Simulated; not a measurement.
# TeClCu3Se3, PBE: a self-consistent calculation at fixed positions

Program: an electronic-structure code (development build), plane waves with its own PAW datasets. The cell is a known structure type with other elements put in, then strained and with its atoms displaced. It was generated, and needn't be a real material.

## Input

Lengths are in Å, energies in eV and positions fractional. Keys for the starting density, mixing and convergence are left out.

```yaml
crystal:
  lattice:
    - [3.867823, 2.292362, 3.778205]
    - [-3.541863, 2.06329, 3.572602]
    - [-0.035402, -4.218356, 3.591266]
  atoms:
    - { symbol: Te, position: [0.271825, 0.206784, 0.226473] }
    - { symbol: Cl, position: [0.600136, 0.57568, 0.530027] }
    - { symbol: Cu, position: [0.727418, 0.214475, 0.781014] }
    - { symbol: Cu, position: [0.757498, 0.729487, 0.210192] }
    - { symbol: Cu, position: [0.210366, 0.711982, 0.760338] }
    - { symbol: Se, position: [0.924108, 0.450607, 0.996183] }
    - { symbol: Se, position: [0.964161, 0.956654, 0.50824] }
    - { symbol: Se, position: [0.443329, 0.986294, 0.998599] }
kpoints:
  mp_grid: { grid: [3, 4, 4], shift: [0.0, 0.0, 0.5] }
magnetization:
  spin_polarized: false
scf:
  occupations: { method: fermi_dirac }
  lower_state_search: "off"
hamiltonian:
  pseudopotentials: { kind: paw }
  xc: pbe
basis:
  ecutwfc: 420
```

## Result

- Free energy: -44338.4258 eV per cell, -5542.3032 eV per atom (its zero depends on the PAW datasets)
- Energy extrapolated to zero smearing: -44338.4144 eV per cell
- Valence electrons: 128
- k-points at the start of the run: 24
- Spin: not polarised

Electrons near each atom are the smooth valence density's integral over a sphere (radii in Å: Te 1.40, Cl 1.28, Cu 1.40, Se 1.40). The spheres may overlap, only waves up to 11 Å⁻¹ are summed, and the values aren't ionic charges.

| Atom | Electrons |
|---|---|
| Te 1 | 14.71 |
| Cl 2 | 6.45 |
| Cu 3 | 18.70 |
| Cu 4 | 19.12 |
| Cu 5 | 18.45 |
| Se 6 | 15.34 |
| Se 7 | 15.13 |
| Se 8 | 15.91 |

Long-wave Fourier components of the smooth valence density, as its integral over the cell times exp(-iG·r), in electrons:

| h k l | d, Å | Re | Im |
|---|---|---|---|
| 1 0 0 | 5.786 | 9.41 | 12.7 |
| 0 0 1 | 5.458 | 19.1 | 6.76 |
| 0 1 0 | 5.339 | 9.98 | 7.76 |
| 1 1 0 | 4.200 | -5.30 | -2.23 |
| 1 0 1 | 4.179 | -5.90 | 2.92 |
| 0 1 1 | 4.085 | -3.21 | -9.73 |
| 1 0 -1 | 3.790 | -13.0 | -2.25 |
| 1 -1 0 | 3.696 | -13.2 | -12.5 |
| 1 1 1 | 3.643 | -48.7 | 39.8 |
| 0 1 -1 | 3.595 | -11.1 | -6.06 |
| 1 -1 -1 | 3.097 | -28.1 | 46.4 |
| 1 1 -1 | 3.084 | -16.8 | -64.3 |
| 1 -1 1 | 3.025 | -41.6 | -55.2 |
| 2 0 0 | 2.893 | -24.4 | 10.0 |

This state isn't known to be the ground state.
